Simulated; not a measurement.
# Fe, r2SCAN +U: a self-consistent calculation at fixed positions

Program: an electronic-structure code (development build), plane waves with its own PAW datasets. The system is an isolated atom, molecule or cluster in a periodic box.

## Input

Lengths are in Å, energies in eV and positions fractional. Keys for the starting density, mixing and convergence are left out.

```yaml
crystal:
  lattice:
    - [10.945247, 0.0, 0.0]
    - [0.0, 8.30857, 0.0]
    - [0.0, 0.0, 10.846315]
  atoms:
    - { symbol: Fe, position: [0.86778, 0.305572, 0.112003] }
kpoints:
  mp_grid: { grid: [1, 1, 1], shift: [0.0, 0.0, 0.0] }
magnetization:
  spin_polarized: false
scf:
  occupations: { method: fermi_dirac }
  lower_state_search: "off"
hamiltonian:
  pseudopotentials: { kind: paw }
  xc: r2scan
  hubbard:
    projectors: all-electron-ortho-atomic
    sites: [{ species: Fe, l: d, u: 5.94, j: 0.83 }]
basis:
  ecutwfc: 500
```

## Result

- Free energy: -4477.0755 eV per cell, -4477.0755 eV per atom (its zero depends on the PAW datasets)
- Energy extrapolated to zero smearing: -4477.0745 eV per cell
- Valence electrons: 16
- k-points at the start of the run: 1
- Spin: not polarised

Electrons near each atom are the smooth valence density's integral over a sphere (radii in Å: Fe 1.40). The spheres may overlap, only waves up to 11 Å⁻¹ are summed, and the values aren't ionic charges.

| Atom | Electrons |
|---|---|
| Fe 1 | 14.59 |

Eigenvalues of the Hubbard occupation matrices (for one spin):

- Fe 1 3d: 0.00 0.00 1.00 1.00 1.00

Long-wave Fourier components of the smooth valence density, as its integral over the cell times exp(-iG·r), in electrons:

| h k l | d, Å | Re | Im |
|---|---|---|---|
| 1 0 0 | 10.945 | 10.4 | 11.4 |
| 0 0 1 | 10.846 | 11.8 | -9.98 |
| 0 1 0 | 8.309 | -5.15 | -14.1 |
| 1 0 1 | 7.704 | 14.8 | 1.89 |
| 1 0 -1 | 7.704 | 0.54 | 14.9 |
| 1 1 0 | 6.618 | 6.75 | -12.9 |
| 1 -1 0 | 6.618 | -13.5 | 5.55 |
| 0 1 1 | 6.596 | -12.7 | -7.21 |
| 0 1 -1 | 6.596 | 5.06 | -13.7 |
| 1 1 1 | 5.649 | -3.12 | -13.8 |
| 1 1 -1 | 5.649 | 13.1 | -5.32 |
| 1 -1 1 | 5.649 | -6.48 | 12.6 |
| 1 -1 -1 | 5.649 | -13.5 | -4.35 |
| 2 0 0 | 5.473 | -1.27 | 14.0 |

This state isn't known to be the ground state.
